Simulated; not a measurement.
# As2K2, r2SCAN: a self-consistent calculation at fixed positions

Program: an electronic-structure code (development build), plane waves with its own PAW datasets. The cell is a known structure type with other elements put in, at an estimated volume. It was generated, and needn't be a real material.

## Input

Lengths are in Å, energies in eV and positions fractional. Keys for the starting density, mixing and convergence are left out.

```yaml
crystal:
  lattice:
    - [4.543007, 0.0, 0.0]
    - [0.0, 4.543007, 0.0]
    - [0.0, 0.0, 5.739379]
  atoms:
    - { symbol: As, position: [0.0, 0.0, 0.0] }
    - { symbol: As, position: [0.5, 0.5, 0.0] }
    - { symbol: K, position: [0.0, 0.5, 0.233] }
    - { symbol: K, position: [0.5, 0.0, 0.767] }
kpoints:
  mp_grid: { grid: [4, 4, 3], shift: [0.0, 0.0, 0.5] }
magnetization:
  spin_polarized: false
scf:
  occupations: { method: fermi_dirac }
  lower_state_search: "off"
hamiltonian:
  pseudopotentials: { kind: paw }
  xc: r2scan
basis:
  ecutwfc: 500
```

## Result

- Free energy: -12810.1002 eV per cell, -3202.5251 eV per atom (its zero depends on the PAW datasets)
- Energy extrapolated to zero smearing: -12810.0425 eV per cell
- Valence electrons: 48
- k-points at the start of the run: 12
- Spin: not polarised

Electrons near each atom are the smooth valence density's integral over a sphere (radii in Å: As 1.40, K 1.40). The spheres may overlap, only waves up to 11 Å⁻¹ are summed, and the values aren't ionic charges.

| Atom | Electrons |
|---|---|
| As 1 | 13.99 |
| As 2 | 13.99 |
| K 3 | 8.18 |
| K 4 | 8.18 |

Long-wave Fourier components of the smooth valence density, as the integral over the cell of the density times exp(-iG·r), in electrons:

| h k l | d, Å | Re | Im |
|---|---|---|---|
| 0 0 1 | 5.739 | 28.3 | 0.00 |
| 0 1 1 | 3.562 | 0.00 | 11.5 |
| 0 1 -1 | 3.562 | 0.00 | -11.5 |
| 1 0 1 | 3.562 | 0.00 | -11.5 |
| 1 0 -1 | 3.562 | 0.00 | 11.5 |
| 1 1 0 | 3.212 | 10.4 | 0.00 |
| 1 -1 0 | 3.212 | 10.4 | 0.00 |
| 0 0 2 | 2.870 | 9.54 | 0.00 |
| 1 1 1 | 2.803 | 18.2 | 0.00 |
| 1 1 -1 | 2.803 | 18.2 | 0.00 |
| 1 -1 1 | 2.803 | 18.2 | 0.00 |
| 1 -1 -1 | 2.803 | 18.2 | 0.00 |
| 0 1 2 | 2.426 | 0.00 | 1.54 |
| 0 1 -2 | 2.426 | 0.00 | -1.54 |

This state isn't known to be the ground state.
